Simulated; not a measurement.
# K2OsBr5, PBE: a self-consistent calculation at fixed positions

Program: an electronic-structure code (development build), plane waves with its own PAW datasets. The cell is a crystal's, with a point defect. It was generated, and needn't be a real material.

## Input

Lengths are in Å, energies in eV and positions fractional. Keys for the starting density, mixing and convergence are left out.

```yaml
crystal:
  lattice:
    - [0.03716, 4.97255, 4.954149]
    - [5.191454, -0.082051, 5.073361]
    - [5.121133, 5.021441, -0.01173]
  atoms:
    - { symbol: K, position: [0.259645, 0.185936, 0.27942] }
    - { symbol: K, position: [0.73014, 0.809314, 0.723031] }
    - { symbol: Os, position: [0.99996, 0.019493, 0.011221] }
    - { symbol: Br, position: [0.70525, 0.244057, 0.229986] }
    - { symbol: Br, position: [0.186134, 0.768217, 0.728888] }
    - { symbol: Br, position: [0.804632, 0.26534, 0.717424] }
    - { symbol: Br, position: [0.295511, 0.268189, 0.73736] }
    - { symbol: Br, position: [0.732194, 0.700727, 0.289316] }
kpoints:
  mp_grid: { grid: [3, 3, 3], shift: [0.5, 0.5, 0.5] }
magnetization:
  spin_polarized: false
scf:
  occupations: { method: fermi_dirac }
  lower_state_search: "off"
hamiltonian:
  pseudopotentials: { kind: paw }
  xc: pbe
total_charge: 1
basis:
  ecutwfc: 420
```

## Result

- Free energy: -28383.9676 eV per cell, -3547.9960 eV per atom (its zero depends on the PAW datasets)
- Energy extrapolated to zero smearing: -28383.8275 eV per cell
- Valence electrons: 68
- k-points at the start of the run: 14
- Spin: not polarised

Electrons near each atom are the smooth valence density's integral over a sphere (radii in Å: K 1.40, Os 1.40, Br 1.40). The spheres may overlap, only waves up to 11 Å⁻¹ are summed, and the values aren't ionic charges.

| Atom | Electrons |
|---|---|
| K 1 | 7.80 |
| K 2 | 7.80 |
| Os 3 | 14.40 |
| Br 4 | 6.13 |
| Br 5 | 5.97 |
| Br 6 | 6.01 |
| Br 7 | 5.93 |
| Br 8 | 5.91 |

Long-wave Fourier components of the smooth valence density, as its integral over the cell times exp(-iG·r), in electrons:

| h k l | d, Å | Re | Im |
|---|---|---|---|
| 0 1 0 | 5.953 | 17.0 | -7.34 |
| 0 0 1 | 5.845 | 7.85 | 4.80 |
| 1 1 1 | 5.824 | 10.1 | 3.23 |
| 1 0 0 | 5.767 | 12.4 | 5.58 |
| 0 1 1 | 5.137 | 3.94 | -2.80 |
| 1 0 1 | 5.037 | 13.4 | 2.47 |
| 1 1 0 | 5.018 | 4.08 | -1.42 |
| 1 2 1 | 3.628 | 9.82 | -7.05 |
| 1 -1 0 | 3.607 | 17.5 | -1.58 |
| 0 1 -1 | 3.602 | 17.1 | -1.91 |
| 1 1 2 | 3.585 | 18.9 | -7.32 |
| 1 0 -1 | 3.552 | 10.7 | -2.22 |
| 2 1 1 | 3.510 | 17.2 | 7.01 |
| 0 2 1 | 3.116 | 0.49 | -6.31 |

This state isn't known to be the ground state.
